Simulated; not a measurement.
# YOs2Si2, PBE: a self-consistent calculation at fixed positions

Program: an electronic-structure code (development build), plane waves with its own PAW datasets. The cell is strained, with displaced atoms. It was generated, and needn't be a real material.

## Input

Lengths are in Å, energies in eV and positions fractional. Keys for the starting density, mixing and convergence are left out.

```yaml
crystal:
  lattice:
    - [-0.017075, 3.927988, 0.086686]
    - [4.078365, -0.017075, 0.038742]
    - [1.985252, 1.853887, -4.772841]
  atoms:
    - { symbol: "Y", position: [0.004179, 0.974794, 0.992454] }
    - { symbol: Os, position: [0.766713, 0.260067, 0.498491] }
    - { symbol: Os, position: [0.280989, 0.711627, 0.476697] }
    - { symbol: Si, position: [0.391715, 0.371249, 0.227521] }
    - { symbol: Si, position: [0.613777, 0.617822, 0.745192] }
kpoints:
  mp_grid: { grid: [5, 5, 4], shift: [0.5, 0.0, 0.5] }
magnetization:
  spin_polarized: false
scf:
  occupations: { method: fermi_dirac }
  lower_state_search: "off"
hamiltonian:
  pseudopotentials: { kind: paw }
  xc: pbe
basis:
  ecutwfc: 420
```

## Result

- Free energy: -27891.8191 eV per cell, -5578.3638 eV per atom (its zero depends on the PAW datasets)
- Energy extrapolated to zero smearing: -27891.7698 eV per cell
- Valence electrons: 51
- k-points at the start of the run: 50
- Spin: not polarised

Electrons near each atom are the smooth valence density's integral over a sphere (radii in Å: Y 1.40, Os 1.40, Si 1.40). The spheres may overlap, only waves up to 11 Å⁻¹ are summed, and the values aren't ionic charges.

| Atom | Electrons |
|---|---|
| Y 1 | 9.00 |
| Os 2 | 15.35 |
| Os 3 | 15.40 |
| Si 4 | 4.44 |
| Si 5 | 4.47 |

Long-wave Fourier components of the smooth valence density, as its integral over the cell times exp(-iG·r), in electrons:

| h k l | d, Å | Re | Im |
|---|---|---|---|
| 0 0 1 | 4.832 | -17.2 | -1.58 |
| 0 1 0 | 3.783 | 0.58 | 0.67 |
| 0 1 1 | 3.731 | 8.61 | 1.84 |
| 1 0 0 | 3.693 | 2.81 | 0.03 |
| 1 0 1 | 3.583 | 3.57 | 0.02 |
| 1 -1 0 | 2.841 | -9.67 | 3.04 |
| 1 1 1 | 2.815 | -10.2 | 0.80 |
| 0 1 -1 | 2.551 | 6.38 | 0.43 |
| 1 0 -1 | 2.544 | 6.65 | -0.77 |
| 0 1 2 | 2.504 | 0.68 | 0.17 |
| 1 1 0 | 2.481 | 18.6 | -0.36 |
| 1 -1 -1 | 2.468 | 17.2 | -5.28 |
| 1 0 2 | 2.439 | 5.95 | 0.40 |
| 1 -1 1 | 2.430 | 17.6 | -2.80 |

This state isn't known to be the ground state.
